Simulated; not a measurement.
# Rb2SnBr6, PBE0: a self-consistent calculation at fixed positions

Program: an electronic-structure code (development build), plane waves with its own PAW datasets. The cell is a known structure type with other elements put in, at an estimated volume. It was generated, and needn't be a real material.

## Input

Lengths are in Å, energies in eV and positions fractional. Keys for the starting density, mixing and convergence are left out.

```yaml
crystal:
  lattice:
    - [0.0, 5.182186, 5.182186]
    - [5.182186, 0.0, 5.182186]
    - [5.182186, 5.182186, 0.0]
  atoms:
    - { symbol: Rb, position: [0.25, 0.25, 0.25] }
    - { symbol: Rb, position: [0.75, 0.75, 0.75] }
    - { symbol: Sn, position: [0.0, 0.0, 0.0] }
    - { symbol: Br, position: [0.76, 0.24, 0.24] }
    - { symbol: Br, position: [0.24, 0.76, 0.24] }
    - { symbol: Br, position: [0.24, 0.76, 0.76] }
    - { symbol: Br, position: [0.76, 0.24, 0.76] }
    - { symbol: Br, position: [0.24, 0.24, 0.76] }
    - { symbol: Br, position: [0.76, 0.76, 0.24] }
kpoints:
  mp_grid: { grid: [2, 2, 2], shift: [0, 0, 0] }
magnetization:
  spin_polarized: false
scf:
  occupations: { method: fermi_dirac }
hamiltonian:
  pseudopotentials: { kind: paw }
  xc: pbe0
basis:
  ecutwfc: 420
```

## Result

The hybrid ran on the mesh above. Its free energy and density were then corrected to a 3×3×3 mesh, by adding the change that a PBE run showed between the two meshes.

- Free energy: -29287.4023 eV per cell, -3254.1558 eV per atom (its zero depends on the PAW datasets)
- Valence electrons: 74
- k-points at the start of the run: 3
- Spin: not polarised

Electrons near each atom are the smooth valence density's integral over a sphere (radii in Å: Rb 1.40, Sn 1.40, Br 1.40). The spheres may overlap, only waves up to 11 Å⁻¹ are summed, and the values aren't ionic charges.

| Atom | Electrons |
|---|---|
| Rb 1 | 7.45 |
| Rb 2 | 7.45 |
| Sn 3 | 12.48 |
| Br 4 | 6.18 |
| Br 5 | 6.18 |
| Br 6 | 6.18 |
| Br 7 | 6.18 |
| Br 8 | 6.18 |
| Br 9 | 6.18 |

Long-wave Fourier components of the smooth valence density, as its integral over the cell times exp(-iG·r), in electrons:

| h k l | d, Å | Re | Im |
|---|---|---|---|
| 0 1 0 | 5.984 | 13.9 | 0.00 |
| 1 0 0 | 5.984 | 13.9 | 0.00 |
| 1 1 1 | 5.984 | 13.9 | 0.00 |
| 0 0 1 | 5.984 | 13.9 | 0.00 |
| 0 1 1 | 5.182 | 8.49 | 0.00 |
| 1 0 1 | 5.182 | 8.49 | 0.00 |
| 1 1 0 | 5.182 | 8.49 | 0.00 |
| 1 1 2 | 3.664 | 11.8 | 0.00 |
| 1 2 1 | 3.664 | 11.8 | 0.00 |
| 1 -1 0 | 3.664 | 11.8 | 0.00 |
| 2 1 1 | 3.664 | 11.8 | 0.00 |
| 0 1 -1 | 3.664 | 11.8 | 0.00 |
| 1 0 -1 | 3.664 | 11.8 | 0.00 |
| 0 1 2 | 3.125 | 7.93 | 0.00 |

This state isn't known to be the ground state.
